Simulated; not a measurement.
# Cd6Tm2, r2SCAN: a self-consistent calculation at fixed positions

Program: an electronic-structure code (development build), plane waves with its own PAW datasets. The cell matches entry 1524116 of the Crystallography Open Database, at 0.990 times its volume per atom.

## Input

Lengths are in Å, energies in eV and positions fractional. Keys for the starting density, mixing and convergence are left out.

```yaml
crystal:
  lattice:
    - [3.53984018, 5.29107182, 0.0]
    - [3.53984018, -5.29107182, 0.0]
    - [0.0, 0.0, -4.77925768]
  atoms:
    - { symbol: Cd, position: [0.8249, 0.1751, 0.75], spin: 0.0 }
    - { symbol: Cd, position: [0.1751, 0.8249, 0.25], spin: 0.0 }
    - { symbol: Cd, position: [0.3079, 0.1179, 0.75], spin: 0.0 }
    - { symbol: Cd, position: [0.6921, 0.8821, 0.25], spin: 0.0 }
    - { symbol: Cd, position: [0.1179, 0.3079, 0.25], spin: 0.0 }
    - { symbol: Cd, position: [0.8821, 0.6921, 0.75], spin: 0.0 }
    - { symbol: Tm, position: [0.3679, 0.6321, 0.75], spin: 2.0 }
    - { symbol: Tm, position: [0.6321, 0.3679, 0.25], spin: -2.0 }
kpoints:
  mp_grid: { grid: [3, 3, 4], shift: [0.5, 0.5, 0.0] }
magnetization:
  spin_polarized: true
scf:
  occupations: { method: fermi_dirac }
hamiltonian:
  pseudopotentials: { kind: paw }
  xc: r2scan
basis:
  ecutwfc: 500
```

## Result

- Free energy: -75457.2560 eV per cell, -9432.1570 eV per atom (its zero depends on the PAW datasets)
- Energy extrapolated to zero smearing: -75457.1500 eV per cell
- Valence electrons: 166
- k-points at the start of the run: 19 (the crystal's symmetry wasn't imposed)
- Spin: collinear
- Total spin moment of the cell: about 0.0 μB

Electrons near each atom are the smooth valence density's integral over a sphere (radii in Å: Cd 1.40, Tm 1.40). The spheres may overlap, only waves up to 11 Å⁻¹ are summed, and the values aren't ionic charges. The spin moments are the program's own, from other spheres that don't overlap.

| Atom | Electrons | Spin moment, μB |
|---|---|---|
| Cd 1 | 18.82 | 0.00 |
| Cd 2 | 18.82 | 0.00 |
| Cd 3 | 18.85 | 0.00 |
| Cd 4 | 18.85 | 0.00 |
| Cd 5 | 18.85 | 0.00 |
| Cd 6 | 18.85 | 0.00 |
| Tm 7 | 20.78 | 1.56 |
| Tm 8 | 20.78 | -1.56 |

Long-wave Fourier components of the smooth valence density, as its integral over the cell times exp(-iG·r), in electrons:

| h k l | d, Å | Re | Im |
|---|---|---|---|
| 0 1 0 | 5.884 | 2.29 | 0.00 |
| 1 0 0 | 5.884 | 2.30 | 0.00 |
| 1 -1 0 | 5.291 | 1.60 | 0.00 |
| 0 1 1 | 3.710 | -6.50 | 0.00 |
| 0 1 -1 | 3.710 | 6.49 | 0.00 |
| 1 0 1 | 3.710 | 6.50 | 0.00 |
| 1 0 -1 | 3.710 | -6.50 | 0.00 |
| 1 -1 1 | 3.547 | -2.65 | 0.00 |
| 1 -1 -1 | 3.547 | 2.66 | 0.00 |
| 1 1 0 | 3.540 | 10.7 | 0.00 |
| 1 -2 0 | 3.157 | -4.79 | 0.00 |
| 2 -1 0 | 3.157 | -4.80 | 0.00 |
| 0 2 0 | 2.942 | -35.9 | 0.00 |
| 2 0 0 | 2.942 | -35.9 | 0.00 |

This state isn't known to be the ground state. An open f shell has many self-consistent states, and a run often ends in a higher one.
